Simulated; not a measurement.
# Ni2NbGa, PBEsol: a self-consistent calculation at fixed positions

Program: an electronic-structure code (development build), plane waves with its own PAW datasets. The cell is a known structure type with other elements put in, at an estimated volume. It was generated, and needn't be a real material.

## Input

Lengths are in Å, energies in eV and positions fractional. Keys for the starting density, mixing and convergence are left out.

```yaml
crystal:
  lattice:
    - [0.0, 2.925594, 2.925594]
    - [2.925594, 0.0, 2.925594]
    - [2.925594, 2.925594, 0.0]
  atoms:
    - { symbol: Ni, position: [0.25, 0.25, 0.25] }
    - { symbol: Ni, position: [0.75, 0.75, 0.75] }
    - { symbol: Nb, position: [0.5, 0.5, 0.5] }
    - { symbol: Ga, position: [0.0, 0.0, 0.0] }
kpoints:
  mp_grid: { grid: [5, 5, 5], shift: [0.0, 0.0, 0.0] }
magnetization:
  spin_polarized: false
scf:
  occupations: { method: methfessel_paxton, width: 0.2615 }
  lower_state_search: "off"
hamiltonian:
  pseudopotentials: { kind: paw }
  xc: pbesol
basis:
  ecutwfc: 420
```

## Result

- Free energy: -19850.1238 eV per cell, -4962.5309 eV per atom (its zero depends on the PAW datasets)
- Energy extrapolated to zero smearing: -19850.1272 eV per cell
- Valence electrons: 62
- k-points at the start of the run: 10
- Spin: not polarised

Electrons near each atom are the smooth valence density's integral over a sphere (radii in Å: Ni 1.38, Nb 1.40, Ga 1.40). The spheres may overlap, only waves up to 11 Å⁻¹ are summed, and the values aren't ionic charges.

| Atom | Electrons |
|---|---|
| Ni 1 | 18.25 |
| Ni 2 | 18.25 |
| Nb 3 | 11.78 |
| Ga 4 | 12.67 |

Long-wave Fourier components of the smooth valence density, as the integral over the cell of the density times exp(-iG·r), in electrons:

| h k l | d, Å | Re | Im |
|---|---|---|---|
| 1 1 1 | 3.378 | 2.02 | 0.00 |
| 0 0 1 | 3.378 | 2.02 | 0.00 |
| 0 1 0 | 3.378 | 2.02 | 0.00 |
| 1 0 0 | 3.378 | 2.02 | 0.00 |
| 0 1 1 | 2.926 | -11.4 | 0.00 |
| 1 0 1 | 2.926 | -11.4 | 0.00 |
| 1 1 0 | 2.926 | -11.4 | 0.00 |
| 0 1 -1 | 2.069 | 32.5 | 0.00 |
| 1 0 -1 | 2.069 | 32.5 | 0.00 |
| 1 1 2 | 2.069 | 32.5 | 0.00 |
| 1 2 1 | 2.069 | 32.5 | 0.00 |
| 1 -1 0 | 2.069 | 32.5 | 0.00 |
| 2 1 1 | 2.069 | 32.5 | 0.00 |
| 0 2 1 | 1.764 | 3.42 | 0.00 |

This state isn't known to be the ground state. Spin polarisation was switched off, and a magnetic state may lie much lower.
